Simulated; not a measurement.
# Y2I6Ag2Ba2, a composed functional: a self-consistent calculation at fixed positions

Program: an electronic-structure code (development build), plane waves with its own PAW datasets. The cell is a known structure type with other elements put in, at an estimated volume. It was generated, and needn't be a real material.

## Input

Lengths are in Å, energies in eV and positions fractional. Keys for the starting density, mixing and convergence are left out.

```yaml
crystal:
  lattice:
    - [4.631309, 0.0, 0.0]
    - [2.315655, -7.664221, 0.0]
    - [0.0, 0.0, -11.620336]
  atoms:
    - { symbol: "Y", position: [0.0, 0.0, 0.0] }
    - { symbol: "Y", position: [0.0, 0.0, 0.5] }
    - { symbol: I, position: [0.63717, 0.72566, 0.95087] }
    - { symbol: I, position: [0.36283, 0.27434, 0.45087] }
    - { symbol: I, position: [0.36283, 0.27434, 0.04913] }
    - { symbol: I, position: [0.63717, 0.72566, 0.54913] }
    - { symbol: Ag, position: [0.53155, 0.9369, 0.75] }
    - { symbol: Ag, position: [0.46845, 0.0631, 0.25] }
    - { symbol: I, position: [0.0787, 0.8426, 0.25] }
    - { symbol: I, position: [0.9213, 0.1574, 0.75] }
    - { symbol: Ba, position: [0.24967, 0.50066, 0.75] }
    - { symbol: Ba, position: [0.75033, 0.49934, 0.25] }
kpoints:
  mp_grid: { grid: [4, 3, 2], shift: [0.5, 0.5, 0.5] }
magnetization:
  spin_polarized: false
scf:
  occupations: { method: fermi_dirac }
  lower_state_search: "off"
hamiltonian:
  pseudopotentials: { kind: paw }
  xc: { exchange: r2scan, correlation: pbesol }
basis:
  ecutwfc: 500
```

## Result

- Free energy: -80143.1467 eV per cell, -6678.5956 eV per atom (its zero depends on the PAW datasets)
- Energy extrapolated to zero smearing: -80142.9398 eV per cell
- Valence electrons: 182
- k-points at the start of the run: 6
- Spin: not polarised

Electrons near each atom are the smooth valence density's integral over a sphere (radii in Å: Y 1.40, I 1.40, Ag 1.40, Ba 1.40). The spheres may overlap, only waves up to 11 Å⁻¹ are summed, and the values aren't ionic charges.

| Atom | Electrons |
|---|---|
| Y 1 | 8.86 |
| Y 2 | 8.86 |
| I 3 | 15.16 |
| I 4 | 15.16 |
| I 5 | 15.16 |
| I 6 | 15.16 |
| Ag 7 | 18.08 |
| Ag 8 | 18.08 |
| I 9 | 15.19 |
| I 10 | 15.19 |
| Ba 11 | 7.35 |
| Ba 12 | 7.35 |

Long-wave Fourier components of the smooth valence density, as its integral over the cell times exp(-iG·r), in electrons:

| h k l | d, Å | Re | Im |
|---|---|---|---|
| 0 1 0 | 7.664 | 43.1 | 0.00 |
| 0 1 1 | 6.398 | -6.41 | 0.00 |
| 0 1 -1 | 6.398 | 6.41 | 0.00 |
| 0 0 2 | 5.810 | -12.3 | 0.00 |
| 0 1 2 | 4.630 | -23.5 | 0.00 |
| 0 1 -2 | 4.630 | -23.5 | 0.00 |
| 1 1 0 | 4.433 | -26.8 | 0.00 |
| 1 0 0 | 4.433 | -26.8 | 0.00 |
| 1 1 1 | 4.142 | 19.0 | 0.00 |
| 1 1 -1 | 4.142 | -19.0 | 0.00 |
| 1 0 1 | 4.142 | -19.0 | 0.00 |
| 1 0 -1 | 4.142 | 19.0 | 0.00 |
| 0 2 0 | 3.832 | -12.3 | 0.00 |
| 0 2 1 | 3.639 | 5.37 | 0.00 |

This state isn't known to be the ground state.
